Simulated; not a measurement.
# O4C4H2Li2Pt, r2SCAN: a self-consistent calculation at fixed positions

Program: an electronic-structure code (development build), plane waves with its own PAW datasets. The cell is a crystal's, with a point defect. It was generated, and needn't be a real material.

## Input

Lengths are in Å, energies in eV and positions fractional. Keys for the starting density, mixing and convergence are left out.

```yaml
crystal:
  lattice:
    - [3.567729, -0.003997, -0.046348]
    - [1.028077, 5.18182, -0.027022]
    - [0.367971, 1.753795, 7.98098]
  atoms:
    - { symbol: O, position: [0.875348, 0.802358, 0.719742] }
    - { symbol: O, position: [0.124476, 0.177801, 0.28267] }
    - { symbol: O, position: [0.606469, 0.261565, 0.645105] }
    - { symbol: O, position: [0.401123, 0.723189, 0.350903] }
    - { symbol: C, position: [0.786918, 0.054655, 0.764257] }
    - { symbol: C, position: [0.218004, 0.913679, 0.245883] }
    - { symbol: C, position: [0.907016, 0.105881, 0.933718] }
    - { symbol: C, position: [0.092932, 0.889912, 0.086127] }
    - { symbol: H, position: [0.870594, 0.315008, 0.943387] }
    - { symbol: H, position: [0.152313, 0.670515, 0.055113] }
    - { symbol: Li, position: [0.447378, 0.667933, 0.612724] }
    - { symbol: Li, position: [0.553954, 0.314887, 0.374817] }
    - { symbol: Pt, position: [0.633349, 0.749163, 0.968686] }
kpoints:
  mp_grid: { grid: [5, 4, 3], shift: [0.0, 0.5, 0.0] }
magnetization:
  spin_polarized: false
scf:
  occupations: { method: fermi_dirac }
  lower_state_search: "off"
hamiltonian:
  pseudopotentials: { kind: paw }
  xc: r2scan
total_charge: -2
basis:
  ecutwfc: 500
```

## Result

- Free energy: -16244.9550 eV per cell, -1249.6119 eV per atom (its zero depends on the PAW datasets)
- Energy extrapolated to zero smearing: -16244.9535 eV per cell
- Valence electrons: 68
- k-points at the start of the run: 30
- Spin: not polarised

Electrons near each atom are the smooth valence density's integral over a sphere (radii in Å: O 0.95, C 1.06, H 0.66, Li 1.40, Pt 1.40). The spheres may overlap, only waves up to 11 Å⁻¹ are summed, and the values aren't ionic charges.

| Atom | Electrons |
|---|---|
| O 1 | 5.85 |
| O 2 | 5.79 |
| O 3 | 5.89 |
| O 4 | 6.05 |
| C 5 | 4.76 |
| C 6 | 5.18 |
| C 7 | 4.35 |
| C 8 | 4.51 |
| H 9 | 0.86 |
| H 10 | 0.79 |
| Li 11 | 2.95 |
| Li 12 | 2.95 |
| Pt 13 | 17.44 |

Long-wave Fourier components of the smooth valence density, as its integral over the cell times exp(-iG·r), in electrons:

| h k l | d, Å | Re | Im |
|---|---|---|---|
| 0 0 1 | 7.990 | 12.0 | 2.61 |
| 0 1 0 | 5.065 | 10.7 | 15.5 |
| 0 1 1 | 4.758 | 3.57 | 14.0 |
| 0 0 2 | 3.995 | -0.44 | 5.20 |
| 0 1 -1 | 3.919 | 6.69 | 13.3 |
| 0 1 2 | 3.521 | -8.97 | 10.6 |
| 1 0 0 | 3.500 | -6.64 | 9.25 |
| 1 0 -1 | 3.218 | 20.4 | 10.0 |
| 1 0 1 | 3.195 | -15.0 | 7.04 |
| 1 1 0 | 3.178 | 5.41 | -7.61 |
| 1 1 1 | 3.087 | -21.3 | -10.2 |
| 0 1 -2 | 2.856 | -2.14 | 8.67 |
| 1 1 -1 | 2.834 | 4.27 | -4.31 |
| 0 0 3 | 2.663 | 22.8 | 5.88 |

This state isn't known to be the ground state.
